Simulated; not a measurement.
# Cs2PdC2, revPBE0: a self-consistent calculation at fixed positions

Program: an electronic-structure code (development build), plane waves with its own PAW datasets. The cell is strained, with displaced atoms. It was generated, and needn't be a real material.

## Input

Lengths are in Å, energies in eV and positions fractional. Keys for the starting density, mixing and convergence are left out.

```yaml
crystal:
  lattice:
    - [2.818371, 4.873049, -0.147635]
    - [-2.865952, 4.90052, 0.014858]
    - [-0.153074, -0.072215, 5.436524]
  atoms:
    - { symbol: Cs, position: [0.29475, 0.359357, 0.249977] }
    - { symbol: Cs, position: [0.680093, 0.648884, 0.734701] }
    - { symbol: Pd, position: [0.995139, 0.007754, 0.974335] }
    - { symbol: C, position: [0.995148, 0.00755, 0.378894] }
    - { symbol: C, position: [0.98423, 0.017554, 0.624232] }
kpoints:
  mp_grid: { grid: [2, 2, 2], shift: [0, 0, 0] }
magnetization:
  spin_polarized: false
scf:
  occupations: { method: gaussian, width: 0.185 }
hamiltonian:
  pseudopotentials: { kind: paw }
  xc: revpbe0
basis:
  ecutwfc: 420
```

## Result

The hybrid ran on the mesh above. Its free energy and density were then corrected to a 4×4×4 mesh, by adding the change that a revPBE run showed between the two meshes.

- Free energy: -18841.6284 eV per cell, -3768.3257 eV per atom (its zero depends on the PAW datasets)
- Valence electrons: 44
- k-points at the start of the run: 8
- Spin: not polarised

Electrons near each atom are the smooth valence density's integral over a sphere (radii in Å: Cs 1.40, Pd 1.40, C 1.06). The spheres may overlap, only waves up to 11 Å⁻¹ are summed, and the values aren't ionic charges.

| Atom | Electrons |
|---|---|
| Cs 1 | 6.71 |
| Cs 2 | 6.71 |
| Pd 3 | 17.59 |
| C 4 | 4.00 |
| C 5 | 4.16 |

Long-wave Fourier components of the smooth valence density, as its integral over the cell times exp(-iG·r), in electrons:

| h k l | d, Å | Re | Im |
|---|---|---|---|
| 0 0 1 | 5.428 | 9.94 | 2.55 |
| 0 1 0 | 4.932 | 15.1 | -1.10 |
| 1 0 0 | 4.886 | 18.0 | 0.58 |
| 1 1 0 | 4.885 | 16.1 | -0.69 |
| 1 0 -1 | 3.750 | 17.8 | -1.81 |
| 0 1 1 | 3.717 | 2.93 | 1.72 |
| 1 1 -1 | 3.682 | 2.13 | -2.40 |
| 0 1 -1 | 3.587 | 15.6 | -2.98 |
| 1 1 1 | 3.583 | 16.3 | 2.70 |
| 1 0 1 | 3.523 | 1.54 | 1.34 |
| 1 -1 0 | 2.839 | 20.3 | 2.02 |
| 1 2 0 | 2.838 | 20.5 | -1.00 |
| 2 1 0 | 2.812 | 20.2 | 1.01 |
| 0 0 2 | 2.714 | 5.68 | 3.05 |

This state isn't known to be the ground state.
